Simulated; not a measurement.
# H4Gd2Y2, r2SCAN +U: a self-consistent calculation at fixed positions

Program: an electronic-structure code (development build), plane waves with its own PAW datasets. The cell is a known structure type with other elements put in, then strained and with its atoms displaced. It was generated, and needn't be a real material.

## Input

Lengths are in Å, energies in eV and positions fractional. Keys for the starting density, mixing and convergence are left out.

```yaml
crystal:
  lattice:
    - [0.00421, 4.804992, -0.002645]
    - [4.80196, 0.00421, -0.00414]
    - [2.407756, 2.407586, -5.416981]
  atoms:
    - { symbol: H, position: [0.208967, 0.219342, 0.556806], spin: 0.0 }
    - { symbol: H, position: [0.970807, 0.459025, 0.038732], spin: 0.0 }
    - { symbol: H, position: [0.552856, 0.04328, 0.93057], spin: 0.0 }
    - { symbol: H, position: [0.785656, 0.78174, 0.439647], spin: 0.0 }
    - { symbol: Gd, position: [0.995824, 0.989483, 0.01215], spin: 7.0 }
    - { symbol: Gd, position: [0.73632, 0.246712, 0.513963], spin: -7.0 }
    - { symbol: "Y", position: [0.518971, 0.520018, 0.990282], spin: 0.0 }
    - { symbol: "Y", position: [0.264162, 0.773371, 0.478551], spin: 0.0 }
kpoints:
  mp_grid: { grid: [4, 4, 4], shift: [0.5, 0.5, 0.5] }
magnetization:
  spin_polarized: true
scf:
  occupations: { method: fermi_dirac }
hamiltonian:
  pseudopotentials: { kind: paw }
  xc: r2scan
  hubbard: { projectors: atomic, sites: [{ species: Gd, l: f, u_eff: 2.85 }] }
basis:
  ecutwfc: 500
```

## Result

- Free energy: -26478.5357 eV per cell, -3309.8170 eV per atom (its zero depends on the PAW datasets)
- Energy extrapolated to zero smearing: -26478.4823 eV per cell
- Valence electrons: 62
- k-points at the start of the run: 32
- Spin: collinear
- Total spin moment of the cell: about 0.0 μB

Electrons near each atom are the smooth valence density's integral over a sphere (radii in Å: H 0.66, Gd 1.40, Y 1.40). The spheres may overlap, only waves up to 11 Å⁻¹ are summed, and the values aren't ionic charges. The spin moments are the program's own, from other spheres that don't overlap.

| Atom | Electrons | Spin moment, μB |
|---|---|---|
| H 1 | 0.64 | -0.01 |
| H 2 | 0.64 | 0.00 |
| H 3 | 0.66 | 0.01 |
| H 4 | 0.65 | -0.01 |
| Gd 5 | 15.82 | 7.06 |
| Gd 6 | 15.81 | -7.03 |
| Y 7 | 8.92 | 0.07 |
| Y 8 | 8.92 | -0.07 |

Long-wave Fourier components of the smooth valence density, as its integral over the cell times exp(-iG·r), in electrons:

| h k l | d, Å | Re | Im |
|---|---|---|---|
| 0 0 1 | 5.414 | 0.09 | -0.32 |
| 1 0 1 | 4.394 | 5.91 | -6.41 |
| 0 1 1 | 4.392 | 7.14 | 6.51 |
| 1 0 0 | 4.390 | 4.71 | 7.73 |
| 0 1 0 | 4.387 | 7.78 | -4.74 |
| 1 1 1 | 3.400 | -0.04 | -0.51 |
| 1 -1 0 | 3.394 | 0.03 | -1.36 |
| 0 1 2 | 2.887 | 2.02 | -5.30 |
| 1 0 2 | 2.887 | 6.18 | 3.22 |
| 1 0 -1 | 2.884 | 7.23 | -2.32 |
| 0 1 -1 | 2.883 | 1.73 | 6.71 |
| 1 1 2 | 2.882 | 27.3 | -1.97 |
| 1 1 0 | 2.876 | 27.1 | -0.31 |
| 1 -1 -1 | 2.876 | 27.3 | 1.46 |

This state isn't known to be the ground state.
